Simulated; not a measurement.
# Ba2Gd2Cu2Se6, PBE: a self-consistent calculation at fixed positions

Program: an electronic-structure code (development build), plane waves with its own PAW datasets. The cell is a slab in vacuum. It was generated, and needn't be a real material.

## Input

Lengths are in Å, energies in eV and positions fractional. Keys for the starting density, mixing and convergence are left out.

```yaml
crystal:
  lattice:
    - [10.241889, 0.0, 0.0]
    - [0.014126, -6.967202, 0.0]
    - [0.0, 0.0, 15.364429]
  atoms:
    - { symbol: Ba, position: [0.755762, 0.597762, 0.145108] }
    - { symbol: Ba, position: [0.244749, 0.474695, 0.011234] }
    - { symbol: Gd, position: [0.002957, 0.12991, 0.20277] }
    - { symbol: Gd, position: [0.494891, 0.1405, 0.214879] }
    - { symbol: Cu, position: [0.755431, 0.123939, 0.077812] }
    - { symbol: Cu, position: [0.253481, 0.004956, 0.101989] }
    - { symbol: Se, position: [0.94291, 0.309821, 0.048022] }
    - { symbol: Se, position: [0.437648, 0.814789, 0.111926] }
    - { symbol: Se, position: [0.07709, 0.800689, 0.11229] }
    - { symbol: Se, position: [0.547026, 0.313663, 0.047761] }
    - { symbol: Se, position: [0.742897, 0.008339, 0.237317] }
    - { symbol: Se, position: [0.256554, 0.256036, 0.198787] }
kpoints:
  mp_grid: { grid: [2, 3, 1], shift: [0.0, 0.5, 0.0] }
magnetization:
  spin_polarized: false
scf:
  occupations: { method: fermi_dirac }
  lower_state_search: "off"
hamiltonian:
  pseudopotentials: { kind: paw }
  xc: pbe
basis:
  ecutwfc: 420
```

## Result

- Free energy: -76626.4827 eV per cell, -6385.5402 eV per atom (its zero depends on the PAW datasets)
- Energy extrapolated to zero smearing: -76625.5782 eV per cell
- Valence electrons: 190
- k-points at the start of the run: 4
- Spin: not polarised

Electrons near each atom are the smooth valence density's integral over a sphere (radii in Å: Ba 1.40, Gd 1.40, Cu 1.40, Se 1.40). The spheres may overlap, only waves up to 11 Å⁻¹ are summed, and the values aren't ionic charges.

| Atom | Electrons |
|---|---|
| Ba 1 | 7.35 |
| Ba 2 | 7.30 |
| Gd 3 | 15.92 |
| Gd 4 | 15.95 |
| Cu 5 | 18.37 |
| Cu 6 | 18.75 |
| Se 7 | 15.08 |
| Se 8 | 15.02 |
| Se 9 | 15.06 |
| Se 10 | 15.00 |
| Se 11 | 15.12 |
| Se 12 | 15.25 |

Long-wave Fourier components of the smooth valence density, as its integral over the cell times exp(-iG·r), in electrons:

| h k l | d, Å | Re | Im |
|---|---|---|---|
| 0 0 1 | 15.364 | 116 | -122 |
| 1 0 0 | 10.242 | -1.43 | -3.91 |
| 1 0 1 | 8.522 | -1.31 | -4.22 |
| 1 0 -1 | 8.522 | 2.98 | -7.62 |
| 0 0 2 | 7.682 | -3.75 | -116 |
| 0 1 0 | 6.967 | 51.4 | -49.0 |
| 0 1 1 | 6.345 | -12.1 | -74.2 |
| 0 1 -1 | 6.345 | 48.1 | 22.6 |
| 1 0 2 | 6.146 | -7.95 | -1.69 |
| 1 0 -2 | 6.146 | 12.5 | 0.90 |
| 1 1 0 | 5.766 | 11.4 | 3.88 |
| 1 -1 0 | 5.755 | -13.6 | 1.85 |
| 1 1 1 | 5.398 | 22.5 | -3.78 |
| 1 1 -1 | 5.398 | 15.5 | -8.07 |

This state isn't known to be the ground state.
